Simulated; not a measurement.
# Y6P2O8, LDA: a self-consistent calculation at fixed positions

Program: an electronic-structure code (development build), plane waves with its own PAW datasets. The cell is a slab in vacuum. It was generated, and needn't be a real material.

## Input

Lengths are in Å, energies in eV and positions fractional. Keys for the starting density, mixing and convergence are left out.

```yaml
crystal:
  lattice:
    - [9.331859, 0.0, 0.0]
    - [0.227442, -5.876563, 0.0]
    - [0.0, 0.0, 22.8537049]
  atoms:
    - { symbol: "Y", position: [0.210536, 0.361182, 0.42120566] }
    - { symbol: "Y", position: [0.035699, 0.628965, 0.51510595] }
    - { symbol: "Y", position: [0.520596, 0.311581, 0.51865213] }
    - { symbol: "Y", position: [0.730362, 0.674924, 0.41532912] }
    - { symbol: "Y", position: [0.386805, 0.822411, 0.46017316] }
    - { symbol: "Y", position: [0.87659, 0.109505, 0.47583424] }
    - { symbol: P, position: [0.679788, 0.827661, 0.56278542] }
    - { symbol: P, position: [0.213545, 0.19307, 0.56586207] }
    - { symbol: O, position: [0.169189, 0.692421, 0.43192925] }
    - { symbol: O, position: [0.0458, 0.329456, 0.55021013] }
    - { symbol: O, position: [0.539017, 0.69008, 0.54494795] }
    - { symbol: O, position: [0.658682, 0.318833, 0.42773587] }
    - { symbol: O, position: [0.682102, 0.08584, 0.58467088] }
    - { symbol: O, position: [0.153115, 0.895594, 0.58074618] }
    - { symbol: O, position: [0.308499, 0.197946, 0.5017004] }
    - { symbol: O, position: [0.82659, 0.817524, 0.51489058] }
kpoints:
  mp_grid: { grid: [2, 3, 1], shift: [0.5, 0.0, 0.0] }
magnetization:
  spin_polarized: false
scf:
  occupations: { method: fermi_dirac }
hamiltonian:
  pseudopotentials: { kind: paw }
  xc: lda
basis:
  ecutwfc: 420
efield:
  axis: 3
  dipole_correction: true
```

## Result

- Free energy: -28370.5156 eV per cell, -1773.1572 eV per atom (its zero depends on the PAW datasets)
- Energy extrapolated to zero smearing: -28370.3238 eV per cell
- Valence electrons: 124
- k-points at the start of the run: 3
- Spin: not polarised

Electrons near each atom are the smooth valence density's integral over a sphere (radii in Å: Y 1.40, P 1.39, O 0.95). The spheres may overlap, only waves up to 11 Å⁻¹ are summed, and the values aren't ionic charges.

| Atom | Electrons |
|---|---|
| Y 1 | 9.17 |
| Y 2 | 9.29 |
| Y 3 | 8.92 |
| Y 4 | 8.85 |
| Y 5 | 8.89 |
| Y 6 | 9.03 |
| P 7 | 6.83 |
| P 8 | 5.52 |
| O 9 | 5.67 |
| O 10 | 5.76 |
| O 11 | 5.75 |
| O 12 | 5.49 |
| O 13 | 5.71 |
| O 14 | 5.49 |
| O 15 | 5.81 |
| O 16 | 5.84 |

Long-wave Fourier components of the smooth valence density, as its integral over the cell times exp(-iG·r), in electrons:

| h k l | d, Å | Re | Im |
|---|---|---|---|
| 0 0 1 | 22.854 | -115 | -3.71 |
| 0 0 2 | 11.427 | 90.6 | 5.66 |
| 1 0 0 | 9.325 | 0.87 | -0.62 |
| 1 0 1 | 8.634 | -1.46 | 1.59 |
| 1 0 -1 | 8.634 | -0.37 | 0.04 |
| 0 0 3 | 7.618 | -58.1 | -5.07 |
| 1 0 2 | 7.225 | 2.22 | -2.63 |
| 1 0 -2 | 7.225 | -0.20 | 0.13 |
| 1 0 3 | 5.899 | -3.10 | 3.29 |
| 1 0 -3 | 5.899 | 0.91 | -0.11 |
| 0 1 0 | 5.877 | -0.95 | 2.34 |
| 0 0 4 | 5.713 | 25.8 | 2.29 |
| 0 1 1 | 5.691 | 2.33 | 6.15 |
| 0 1 -1 | 5.691 | -0.74 | -10.1 |

This state isn't known to be the ground state.
